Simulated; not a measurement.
# LuO5RuBa2, a composed functional: a self-consistent calculation at fixed positions

Program: an electronic-structure code (development build), plane waves with its own PAW datasets. The cell is a crystal's, with a point defect. It was generated, and needn't be a real material.

## Input

Lengths are in Å, energies in eV and positions fractional. Keys for the starting density, mixing and convergence are left out.

```yaml
crystal:
  lattice:
    - [-0.06607, 4.303532, 4.22912]
    - [4.09885, -0.082382, 4.245433]
    - [4.109067, 4.330062, -0.0926]
  atoms:
    - { symbol: Lu, position: [0.057848, 0.979606, 0.004683] }
    - { symbol: O, position: [0.747751, 0.238725, 0.266915] }
    - { symbol: O, position: [0.277051, 0.731315, 0.241595] }
    - { symbol: O, position: [0.258353, 0.748571, 0.736324] }
    - { symbol: O, position: [0.256455, 0.280519, 0.737899] }
    - { symbol: O, position: [0.702335, 0.724235, 0.279467] }
    - { symbol: Ru, position: [0.535199, 0.492033, 0.480991] }
    - { symbol: Ba, position: [0.251204, 0.246921, 0.267712] }
    - { symbol: Ba, position: [0.77491, 0.739738, 0.727603] }
kpoints:
  mp_grid: { grid: [4, 4, 4], shift: [0.0, 0.0, 0.5] }
magnetization:
  spin_polarized: false
scf:
  occupations: { method: fermi_dirac, width: 0.1227 }
  lower_state_search: "off"
hamiltonian:
  pseudopotentials: { kind: paw }
  xc: { exchange: pbe, correlation: lda }
basis:
  ecutwfc: 420
```

## Result

- Free energy: -35654.3271 eV per cell, -3961.5919 eV per atom (its zero depends on the PAW datasets)
- Energy extrapolated to zero smearing: -35654.1384 eV per cell
- Valence electrons: 91
- k-points at the start of the run: 32
- Spin: not polarised

Electrons near each atom are the smooth valence density's integral over a sphere (radii in Å: Lu 1.40, O 0.95, Ru 1.40, Ba 1.40). The spheres may overlap, only waves up to 11 Å⁻¹ are summed, and the values aren't ionic charges.

| Atom | Electrons |
|---|---|
| Lu 1 | 23.36 |
| O 2 | 5.72 |
| O 3 | 5.72 |
| O 4 | 5.69 |
| O 5 | 5.68 |
| O 6 | 5.80 |
| Ru 7 | 15.78 |
| Ba 8 | 7.37 |
| Ba 9 | 7.37 |

Long-wave Fourier components of the smooth valence density, as its integral over the cell times exp(-iG·r), in electrons:

| h k l | d, Å | Re | Im |
|---|---|---|---|
| 0 0 1 | 4.963 | 4.54 | -7.47 |
| 0 1 0 | 4.946 | 5.57 | 7.53 |
| 1 0 0 | 4.926 | 5.00 | -10.6 |
| 1 1 1 | 4.823 | 5.77 | -10.6 |
| 1 0 1 | 4.357 | 35.6 | -7.28 |
| 1 1 0 | 4.282 | 26.6 | -7.54 |
| 0 1 1 | 4.136 | 26.1 | 3.21 |
| 0 1 -1 | 3.093 | 30.0 | 2.21 |
| 1 -1 0 | 3.020 | 26.8 | -8.54 |
| 2 1 1 | 3.016 | 26.4 | -14.5 |
| 1 0 -1 | 3.003 | 18.9 | -12.1 |
| 1 1 2 | 2.980 | 27.9 | -4.74 |
| 1 2 1 | 2.948 | 20.1 | -2.53 |
| 1 -1 1 | 2.634 | 6.14 | -2.64 |

This state isn't known to be the ground state.
